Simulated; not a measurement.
# Te6Na2K2, a composed functional: a self-consistent calculation at fixed positions

Program: an electronic-structure code (development build), plane waves with its own PAW datasets. The cell is a known structure type with other elements put in, at an estimated volume. It was generated, and needn't be a real material.

## Input

Lengths are in Å, energies in eV and positions fractional. Keys for the starting density, mixing and convergence are left out.

```yaml
crystal:
  lattice:
    - [-3.805587, 3.805587, 5.044077]
    - [3.805587, -3.805587, 5.044077]
    - [3.805587, 3.805587, -5.044077]
  atoms:
    - { symbol: Te, position: [0.75, 0.25, 0.5] }
    - { symbol: Te, position: [0.25, 0.75, 0.5] }
    - { symbol: Na, position: [0.5, 0.0, 0.5] }
    - { symbol: Na, position: [0.0, 0.5, 0.5] }
    - { symbol: K, position: [0.25, 0.25, 0.0] }
    - { symbol: K, position: [0.75, 0.75, 0.0] }
    - { symbol: Te, position: [0.732, 0.232, 0.964] }
    - { symbol: Te, position: [0.232, 0.268, 0.5] }
    - { symbol: Te, position: [0.268, 0.768, 0.036] }
    - { symbol: Te, position: [0.768, 0.732, 0.5] }
kpoints:
  mp_grid: { grid: [2, 2, 2], shift: [0, 0, 0] }
magnetization:
  spin_polarized: false
scf:
  occupations: { method: fermi_dirac, width: 0.0693 }
hamiltonian:
  pseudopotentials: { kind: paw }
  xc:
    exchange: pbe
    correlation: pbe
    exx: { coeff: 0.34, omega: 0.183 }
basis:
  ecutwfc: 420
```

## Result

The hybrid ran on the mesh above. Its free energy and density were then corrected to a 3×3×4 mesh, by adding the change that a PBE run showed between the two meshes.

- Free energy: -47964.4936 eV per cell, -4796.4494 eV per atom (its zero depends on the PAW datasets)
- Valence electrons: 132
- k-points at the start of the run: 4
- Spin: not polarised

Electrons near each atom are the smooth valence density's integral over a sphere (radii in Å: Te 1.40, Na 1.40, K 1.40). The spheres may overlap, only waves up to 11 Å⁻¹ are summed, and the values aren't ionic charges.

| Atom | Electrons |
|---|---|
| Te 1 | 14.00 |
| Te 2 | 14.00 |
| Na 3 | 9.05 |
| Na 4 | 9.05 |
| K 5 | 7.82 |
| K 6 | 7.82 |
| Te 7 | 14.03 |
| Te 8 | 14.03 |
| Te 9 | 14.03 |
| Te 10 | 14.03 |

Long-wave Fourier components of the smooth valence density, as its integral over the cell times exp(-iG·r), in electrons:

| h k l | d, Å | Re | Im |
|---|---|---|---|
| 0 0 1 | 5.382 | -28.6 | 0.00 |
| 1 -1 0 | 5.382 | -28.6 | 0.00 |
| 1 1 -1 | 5.044 | 27.8 | 0.00 |
| 1 -1 1 | 3.806 | 5.18 | 0.00 |
| 1 -1 -1 | 3.806 | 5.18 | 0.00 |
| 0 2 -1 | 3.680 | -4.69 | 0.00 |
| 1 1 0 | 3.680 | -4.69 | 0.00 |
| 1 1 -2 | 3.680 | -4.70 | 0.00 |
| 2 0 -1 | 3.680 | -4.69 | 0.00 |
| 0 1 1 | 3.225 | 8.89 | 0.00 |
| 0 1 -2 | 3.225 | -8.88 | 0.00 |
| 1 0 1 | 3.225 | -8.89 | 0.00 |
| 1 0 -2 | 3.225 | 8.88 | 0.00 |
| 1 -2 0 | 3.225 | -8.89 | 0.00 |

This state isn't known to be the ground state.
